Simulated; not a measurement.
# InNi2Hf, r2SCAN: a self-consistent calculation at fixed positions

Program: an electronic-structure code (development build), plane waves with its own PAW datasets. The cell is a known structure type with other elements put in, then strained and with its atoms displaced. It was generated, and needn't be a real material.

## Input

Lengths are in Å, energies in eV and positions fractional. Keys for the starting density, mixing and convergence are left out.

```yaml
crystal:
  lattice:
    - [-0.022293, 3.144464, 3.167356]
    - [3.146112, 0.000976, 3.144087]
    - [3.14022, 3.115303, 0.006869]
  atoms:
    - { symbol: In, position: [0.513241, 0.422656, 0.481808] }
    - { symbol: Ni, position: [0.243376, 0.240109, 0.213658] }
    - { symbol: Ni, position: [0.710301, 0.802162, 0.757398] }
    - { symbol: Hf, position: [0.996465, 0.016757, 0.989534] }
kpoints:
  mp_grid: { grid: [5, 5, 5], shift: [0.5, 0.0, 0.0] }
magnetization:
  spin_polarized: false
scf:
  occupations: { method: fermi_dirac }
  lower_state_search: "off"
hamiltonian:
  pseudopotentials: { kind: paw }
  xc: r2scan
basis:
  ecutwfc: 500
```

## Result

- Free energy: -33036.2608 eV per cell, -8259.0652 eV per atom (its zero depends on the PAW datasets)
- Energy extrapolated to zero smearing: -33036.2168 eV per cell
- Valence electrons: 75
- k-points at the start of the run: 63
- Spin: not polarised

Electrons near each atom are the smooth valence density's integral over a sphere (radii in Å: In 1.40, Ni 1.38, Hf 1.40). The spheres may overlap, only waves up to 11 Å⁻¹ are summed, and the values aren't ionic charges.

| Atom | Electrons |
|---|---|
| In 1 | 11.87 |
| Ni 2 | 17.80 |
| Ni 3 | 17.92 |
| Hf 4 | 24.01 |

Long-wave Fourier components of the smooth valence density, as the integral over the cell of the density times exp(-iG·r), in electrons:

| h k l | d, Å | Re | Im |
|---|---|---|---|
| 1 0 0 | 3.661 | 7.59 | 0.72 |
| 1 1 1 | 3.626 | 5.04 | -5.40 |
| 0 1 0 | 3.625 | 17.2 | -6.91 |
| 0 0 1 | 3.615 | 14.7 | 0.64 |
| 0 1 1 | 3.154 | -2.00 | 4.89 |
| 1 1 0 | 3.152 | -2.75 | 1.26 |
| 1 0 1 | 3.129 | -1.48 | -4.75 |
| 1 0 -1 | 2.235 | 41.2 | -0.45 |
| 1 -1 0 | 2.231 | 39.1 | 4.81 |
| 2 1 1 | 2.231 | 40.5 | 7.96 |
| 1 2 1 | 2.224 | 37.1 | 2.31 |
| 1 1 2 | 2.212 | 38.6 | 7.94 |
| 0 1 -1 | 2.210 | 40.4 | -5.39 |
| 1 -1 -1 | 1.910 | 16.5 | 5.10 |

This state isn't known to be the ground state. Spin polarisation was switched off, and a magnetic state may lie much lower.
